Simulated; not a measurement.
# Cl4Bi2Ag2S2, a composed functional: a self-consistent calculation at fixed positions

Program: an electronic-structure code (development build), plane waves with its own PAW datasets. The cell is strained, with displaced atoms. It was generated, and needn't be a real material.

## Input

Lengths are in Å, energies in eV and positions fractional. Keys for the starting density, mixing and convergence are left out.

```yaml
crystal:
  lattice:
    - [3.946598, 0.088274, 0.025697]
    - [1.820892, -6.578453, 0.022308]
    - [-0.057102, 0.012175, -9.167845]
  atoms:
    - { symbol: Cl, position: [0.303358, 0.33214, 0.43919] }
    - { symbol: Cl, position: [0.687872, 0.650326, 0.936629] }
    - { symbol: Cl, position: [0.593101, 0.673618, 0.554831] }
    - { symbol: Cl, position: [0.40843, 0.300239, 0.054475] }
    - { symbol: Bi, position: [0.325373, 0.408141, 0.770129] }
    - { symbol: Bi, position: [0.730566, 0.563266, 0.262303] }
    - { symbol: Ag, position: [0.021658, 0.977526, 0.493994] }
    - { symbol: Ag, position: [0.985861, 0.980017, 0.011858] }
    - { symbol: S, position: [0.908195, 0.154763, 0.733557] }
    - { symbol: S, position: [0.048824, 0.813815, 0.265486] }
kpoints:
  mp_grid: { grid: [3, 2, 1], shift: [0, 0, 0] }
magnetization:
  spin_polarized: false
scf:
  occupations: { method: cold, width: 0.1445 }
hamiltonian:
  pseudopotentials: { kind: paw }
  xc: { exchange: pbe, correlation: pbe, exx: { coeff: 0.21 } }
basis:
  ecutwfc: 420
```

## Result

The hybrid ran on the mesh above. Its free energy and density were then corrected to a 5×3×2 mesh, by adding the change that a PBE run showed between the two meshes.

- Free energy: -46111.1518 eV per cell, -4611.1152 eV per atom (its zero depends on the PAW datasets)
- Valence electrons: 108
- k-points at the start of the run: 4
- Spin: not polarised

Electrons near each atom are the smooth valence density's integral over a sphere (radii in Å: Cl 1.28, Bi 1.40, Ag 1.40, S 1.32). The spheres may overlap, only waves up to 11 Å⁻¹ are summed, and the values aren't ionic charges.

| Atom | Electrons |
|---|---|
| Cl 1 | 6.21 |
| Cl 2 | 6.22 |
| Cl 3 | 6.22 |
| Cl 4 | 6.23 |
| Bi 5 | 12.58 |
| Bi 6 | 12.64 |
| Ag 7 | 18.04 |
| Ag 8 | 17.87 |
| S 9 | 5.36 |
| S 10 | 5.53 |

Long-wave Fourier components of the smooth valence density, as its integral over the cell times exp(-iG·r), in electrons:

| h k l | d, Å | Re | Im |
|---|---|---|---|
| 0 0 1 | 9.167 | -0.55 | -1.97 |
| 0 1 0 | 6.617 | 5.51 | 2.31 |
| 0 1 -1 | 5.374 | -12.5 | -1.88 |
| 0 1 1 | 5.357 | 11.5 | -2.95 |
| 0 0 2 | 4.584 | 17.4 | 3.94 |
| 1 0 0 | 3.827 | 19.0 | 1.19 |
| 0 1 -2 | 3.774 | 35.8 | 10.1 |
| 0 1 2 | 3.762 | 34.9 | -1.40 |
| 1 1 0 | 3.733 | 23.6 | 4.26 |
| 1 0 -1 | 3.546 | -10.7 | 9.40 |
| 1 0 1 | 3.517 | 8.27 | -0.67 |
| 1 1 -1 | 3.473 | 7.18 | 4.85 |
| 1 1 1 | 3.442 | -8.80 | 7.21 |
| 0 2 0 | 3.309 | 23.4 | 6.92 |

This state isn't known to be the ground state.
